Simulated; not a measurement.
# Pb2Bi2ClBrO4, PBE: a self-consistent calculation at fixed positions

Program: an electronic-structure code (development build), plane waves with its own PAW datasets. The cell is a crystal's, with a point defect. It was generated, and needn't be a real material.

## Input

Lengths are in Å, energies in eV and positions fractional. Keys for the starting density, mixing and convergence are left out.

```yaml
crystal:
  lattice:
    - [-5.666478, -0.020458, 0.142026]
    - [-0.020269, -5.669508, 0.02789]
    - [2.676435, -0.02085, 6.399209]
  atoms:
    - { symbol: Pb, position: [0.370331, 0.749149, 0.774385] }
    - { symbol: Pb, position: [0.627706, 0.204355, 0.217965] }
    - { symbol: Bi, position: [0.144989, 0.755256, 0.203277] }
    - { symbol: Bi, position: [0.95729, 0.283831, 0.819943] }
    - { symbol: Cl, position: [0.758623, 0.731189, 0.492461] }
    - { symbol: Br, position: [0.24312, 0.228546, 0.51488] }
    - { symbol: O, position: [0.744544, 0.999677, 0.982715] }
    - { symbol: O, position: [0.25002, 0.548421, 0.997416] }
    - { symbol: O, position: [0.254027, 0.011778, 0.039474] }
    - { symbol: O, position: [0.729201, 0.486431, 0.003781] }
kpoints:
  mp_grid: { grid: [4, 3, 3], shift: [0.0, 0.5, 0.0] }
magnetization:
  spin_polarized: false
scf:
  occupations: { method: fermi_dirac, width: 0.083 }
  lower_state_search: "off"
hamiltonian:
  pseudopotentials: { kind: paw }
  xc: pbe
basis:
  ecutwfc: 420
```

## Result

- Free energy: -54738.7806 eV per cell, -5473.8781 eV per atom (its zero depends on the PAW datasets)
- Energy extrapolated to zero smearing: -54738.7806 eV per cell
- Valence electrons: 96
- k-points at the start of the run: 19
- Spin: not polarised

Electrons near each atom are the smooth valence density's integral over a sphere (radii in Å: Pb 1.40, Bi 1.40, Cl 1.28, Br 1.40, O 0.95). The spheres may overlap, only waves up to 11 Å⁻¹ are summed, and the values aren't ionic charges.

| Atom | Electrons |
|---|---|
| Pb 1 | 11.88 |
| Pb 2 | 11.92 |
| Bi 3 | 12.75 |
| Bi 4 | 12.56 |
| Cl 5 | 6.17 |
| Br 6 | 6.09 |
| O 7 | 5.53 |
| O 8 | 5.69 |
| O 9 | 5.67 |
| O 10 | 5.51 |

Long-wave Fourier components of the smooth valence density, as its integral over the cell times exp(-iG·r), in electrons:

| h k l | d, Å | Re | Im |
|---|---|---|---|
| 0 0 1 | 6.464 | 23.9 | -1.15 |
| 0 1 0 | 5.669 | 1.32 | 1.86 |
| 1 0 0 | 5.282 | 2.65 | -5.67 |
| 1 0 -1 | 5.095 | -0.50 | -4.44 |
| 0 1 1 | 4.282 | 0.39 | -7.08 |
| 0 1 -1 | 4.242 | -0.88 | 4.16 |
| 1 1 0 | 3.885 | 13.0 | -3.39 |
| 1 -1 0 | 3.845 | -19.3 | 2.99 |
| 1 1 -1 | 3.794 | -11.2 | 4.06 |
| 1 -1 -1 | 3.785 | 9.65 | -1.50 |
| 1 0 1 | 3.513 | 4.19 | 1.48 |
| 1 0 -2 | 3.350 | 5.90 | 1.55 |
| 0 0 2 | 3.232 | -2.12 | -0.39 |
| 1 1 1 | 3.002 | 32.8 | -4.61 |

This state isn't known to be the ground state.
